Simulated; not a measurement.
# MgO, r2SCAN: a self-consistent calculation at fixed positions

Program: an electronic-structure code (development build), plane waves with its own PAW datasets. The cell is a slab in vacuum. It was generated, and needn't be a real material.

## Input

Lengths are in Å, energies in eV and positions fractional. Keys for the starting density, mixing and convergence are left out.

```yaml
crystal:
  lattice:
    - [3.005266, 0.0, 0.0]
    - [1.505755, -2.587072, 0.0]
    - [0.0, 0.0, 18.21589143]
  atoms:
    - { symbol: Mg, position: [0.256648, 0.233847, 0.53337447] }
    - { symbol: O, position: [0.572491, 0.579635, 0.46662553] }
kpoints:
  mp_grid: { grid: [7, 7, 1], shift: [0.0, 0.0, 0.0] }
magnetization:
  spin_polarized: false
scf:
  occupations: { method: fermi_dirac }
  lower_state_search: "off"
hamiltonian:
  pseudopotentials: { kind: paw }
  xc: r2scan
efield:
  axis: 3
  dipole_correction: true
basis:
  ecutwfc: 500
```

## Result

- Free energy: -2493.5961 eV per cell, -1246.7980 eV per atom (its zero depends on the PAW datasets)
- Energy extrapolated to zero smearing: -2493.5674 eV per cell
- Valence electrons: 16
- k-points at the start of the run: 25
- Spin: not polarised

Electrons near each atom are the smooth valence density's integral over a sphere (radii in Å: Mg 1.40, O 0.95). The spheres may overlap, only waves up to 11 Å⁻¹ are summed, and the values aren't ionic charges.

| Atom | Electrons |
|---|---|
| Mg 1 | 9.18 |
| O 2 | 5.45 |

Long-wave Fourier components of the smooth valence density, as its integral over the cell times exp(-iG·r), in electrons:

| h k l | d, Å | Re | Im |
|---|---|---|---|
| 0 0 1 | 18.216 | -15.5 | 0.73 |
| 0 0 2 | 9.108 | 14.0 | -1.33 |
| 0 0 3 | 6.072 | -11.8 | 1.76 |
| 0 0 4 | 4.554 | 9.17 | -2.09 |
| 0 0 5 | 3.643 | -6.43 | 2.36 |
| 0 0 6 | 3.036 | 3.75 | -2.58 |
| 0 0 7 | 2.602 | -1.27 | 2.74 |
| 1 1 0 | 2.600 | -4.30 | -3.66 |
| 1 0 0 | 2.597 | -3.86 | -4.85 |
| 0 1 0 | 2.587 | -2.82 | -4.66 |
| 1 1 1 | 2.574 | 3.65 | 1.74 |
| 1 1 -1 | 2.574 | 4.75 | 5.36 |
| 1 0 1 | 2.571 | 5.46 | 5.38 |
| 1 0 -1 | 2.571 | 2.04 | 4.09 |

This state isn't known to be the ground state.
